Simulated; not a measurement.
# AsH, r2SCAN0: a self-consistent calculation at fixed positions

Program: an electronic-structure code (development build), plane waves with its own PAW datasets. The system is an isolated atom, molecule or cluster in a periodic box.

## Input

Lengths are in Å, energies in eV and positions fractional. Keys for the starting density, mixing and convergence are left out.

```yaml
crystal:
  lattice:
    - [9.501463, 0.0, 0.0]
    - [0.0, 10.994595, 0.0]
    - [0.0, 0.0, 9.342334]
  atoms:
    - { symbol: As, position: [0.488730063, 0.430532192, 0.494365556], spin: 2.0 }
    - { symbol: H, position: [0.511269937, 0.569467808, 0.505634444] }
kpoints:
  mp_grid: { grid: [1, 1, 1], shift: [0, 0, 0] }
magnetization:
  spin_polarized: true
scf:
  occupations: { method: gaussian, width: 0.1733 }
hamiltonian:
  pseudopotentials: { kind: paw }
  xc: r2scan0
basis:
  ecutwfc: 500
```

## Result

- Free energy: -4877.5459 eV per cell, -2438.7729 eV per atom (its zero depends on the PAW datasets)
- Valence electrons: 16
- k-points at the start of the run: 1
- Spin: collinear
- Total spin moment of the cell: about 2.0 μB

Electrons near each atom are the smooth valence density's integral over a sphere (radii in Å: As 1.40, H 0.66). The spheres may overlap, only waves up to 11 Å⁻¹ are summed, and the values aren't ionic charges. The spin moments are the program's own, from other spheres that don't overlap.

| Atom | Electrons | Spin moment, μB |
|---|---|---|
| As 1 | 13.78 | 0.15 |
| H 2 | 0.68 | -0.02 |

Long-wave Fourier components of the smooth valence density, as its integral over the cell times exp(-iG·r), in electrons:

| h k l | d, Å | Re | Im |
|---|---|---|---|
| 0 1 0 | 10.995 | -14.0 | -5.72 |
| 1 0 0 | 9.502 | -15.2 | -0.94 |
| 0 0 1 | 9.342 | -15.2 | -0.47 |
| 1 1 0 | 7.189 | 12.8 | 6.25 |
| 1 -1 0 | 7.189 | 13.7 | -4.60 |
| 0 1 1 | 7.119 | 13.1 | 5.84 |
| 0 1 -1 | 7.119 | 13.5 | 5.02 |
| 1 0 1 | 6.662 | 14.4 | 1.35 |
| 1 0 -1 | 6.662 | 14.5 | 0.45 |
| 1 1 1 | 5.697 | -12.0 | -6.34 |
| 1 1 -1 | 5.697 | -12.5 | -5.58 |
| 1 -1 1 | 5.697 | -13.3 | 3.98 |
| 1 -1 -1 | 5.697 | -12.9 | 4.79 |
| 0 2 0 | 5.497 | 8.90 | 9.32 |

This state isn't known to be the ground state.
